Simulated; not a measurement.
# Fe5Gd, r2SCAN: a self-consistent calculation at fixed positions

Program: an electronic-structure code (development build), plane waves with its own PAW datasets. The cell is a slab in vacuum. It was generated, and needn't be a real material.

## Input

Lengths are in Å, energies in eV and positions fractional. Keys for the starting density, mixing and convergence are left out.

```yaml
crystal:
  lattice:
    - [6.239237, 0.0, 0.0]
    - [1.851355, -4.389597, 0.0]
    - [0.0, 0.0, 18.313406]
  atoms:
    - { symbol: Fe, position: [0.284888, 0.59642, 0.073686] }
    - { symbol: Fe, position: [0.297838, 0.081431, 0.068941] }
    - { symbol: Fe, position: [0.536556, 0.70402, 0.13584] }
    - { symbol: Fe, position: [0.993488, 0.534892, 0.116091] }
    - { symbol: Fe, position: [0.572169, 0.755954, 0.004527] }
    - { symbol: Gd, position: [0.80552, 0.100933, 0.068038] }
kpoints:
  mp_grid: { grid: [3, 4, 1], shift: [0.0, 0.5, 0.0] }
magnetization:
  spin_polarized: false
scf:
  occupations: { method: fermi_dirac }
  lower_state_search: standard
hamiltonian:
  pseudopotentials: { kind: paw }
  xc: r2scan
basis:
  ecutwfc: 500
```

## Result

- Free energy: -31753.1686 eV per cell, -5292.1948 eV per atom (its zero depends on the PAW datasets)
- Energy extrapolated to zero smearing: -31752.8717 eV per cell
- Valence electrons: 98
- k-points at the start of the run: 6
- Spin: not polarised

Electrons near each atom are the smooth valence density's integral over a sphere (radii in Å: Fe 1.40, Gd 1.40). The spheres may overlap, only waves up to 11 Å⁻¹ are summed, and the values aren't ionic charges.

| Atom | Electrons |
|---|---|
| Fe 1 | 16.08 |
| Fe 2 | 16.00 |
| Fe 3 | 15.74 |
| Fe 4 | 15.74 |
| Fe 5 | 15.55 |
| Gd 6 | 15.89 |

Long-wave Fourier components of the smooth valence density, as the integral over the cell of the density times exp(-iG·r), in electrons:

| h k l | d, Å | Re | Im |
|---|---|---|---|
| 0 0 1 | 18.313 | 82.7 | -44.0 |
| 0 0 2 | 9.157 | 45.2 | -68.0 |
| 0 0 3 | 6.104 | 4.89 | -64.6 |
| 1 0 0 | 5.749 | -14.8 | -3.83 |
| 1 0 1 | 5.485 | -16.6 | -1.19 |
| 1 0 -1 | 5.485 | -10.1 | -5.98 |
| 1 0 2 | 4.869 | -17.3 | -0.06 |
| 1 0 -2 | 4.869 | -3.64 | -4.65 |
| 0 0 4 | 4.578 | -20.9 | -41.7 |
| 1 1 0 | 4.413 | -7.58 | -15.5 |
| 0 1 0 | 4.390 | -4.97 | 22.4 |
| 1 1 1 | 4.290 | -11.2 | -8.76 |
| 1 1 -1 | 4.290 | -0.06 | -15.7 |
| 0 1 1 | 4.269 | 8.08 | 24.7 |

This state isn't known to be the ground state. Spin polarisation was switched off, and a magnetic state may lie much lower.
